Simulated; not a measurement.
# In2P2, PBEsol: a self-consistent calculation at fixed positions

Program: an electronic-structure code (development build), plane waves with its own PAW datasets. The cell is strained, with displaced atoms. It was generated, and needn't be a real material.

## Input

Lengths are in Å, energies in eV and positions fractional. Keys for the starting density, mixing and convergence are left out.

```yaml
crystal:
  lattice:
    - [-2.976989, 0.05264, 2.923422]
    - [2.925699, 0.001655, 2.872132]
    - [-0.050985, 5.920677, 0.054294]
  atoms:
    - { symbol: In, position: [0.966869, 0.013022, 0.9973] }
    - { symbol: In, position: [0.536891, 0.448699, 0.501057] }
    - { symbol: P, position: [0.022809, 0.521584, 0.214167] }
    - { symbol: P, position: [0.571867, 0.953541, 0.76142] }
kpoints:
  mp_grid: { grid: [4, 5, 3], shift: [0.0, 0.5, 0.5] }
magnetization:
  spin_polarized: false
scf:
  occupations: { method: cold, width: 0.0207 }
  lower_state_search: "off"
hamiltonian:
  pseudopotentials: { kind: paw }
  xc: pbesol
basis:
  ecutwfc: 420
```

## Result

- Free energy: -12530.5937 eV per cell, -3132.6484 eV per atom (its zero depends on the PAW datasets)
- Energy extrapolated to zero smearing: -12530.5937 eV per cell
- Valence electrons: 36
- k-points at the start of the run: 31
- Spin: not polarised

Electrons near each atom are the smooth valence density's integral over a sphere (radii in Å: In 1.40, P 1.39). The spheres may overlap, only waves up to 11 Å⁻¹ are summed, and the values aren't ionic charges.

| Atom | Electrons |
|---|---|
| In 1 | 11.82 |
| In 2 | 11.46 |
| P 3 | 4.55 |
| P 4 | 4.70 |

Long-wave Fourier components of the smooth valence density, as its integral over the cell times exp(-iG·r), in electrons:

| h k l | d, Å | Re | Im |
|---|---|---|---|
| 0 0 1 | 5.919 | 1.15 | 0.36 |
| 1 0 0 | 4.171 | 0.30 | 5.03 |
| 0 1 0 | 4.099 | 0.35 | -2.49 |
| 1 0 1 | 3.451 | 15.4 | -4.55 |
| 0 1 1 | 3.372 | 15.4 | 6.54 |
| 1 0 -1 | 3.370 | 17.8 | 3.91 |
| 0 1 -1 | 3.368 | 16.0 | -2.45 |
| 0 0 2 | 2.960 | 11.6 | -0.35 |
| 1 -1 0 | 2.951 | 10.4 | -0.61 |
| 1 1 0 | 2.897 | 11.3 | 2.30 |
| 1 -1 1 | 2.659 | -0.54 | 5.98 |
| 1 -1 -1 | 2.623 | 1.21 | 5.03 |
| 1 1 1 | 2.621 | -0.35 | 0.43 |
| 1 1 -1 | 2.583 | -0.43 | 0.24 |

This state isn't known to be the ground state.
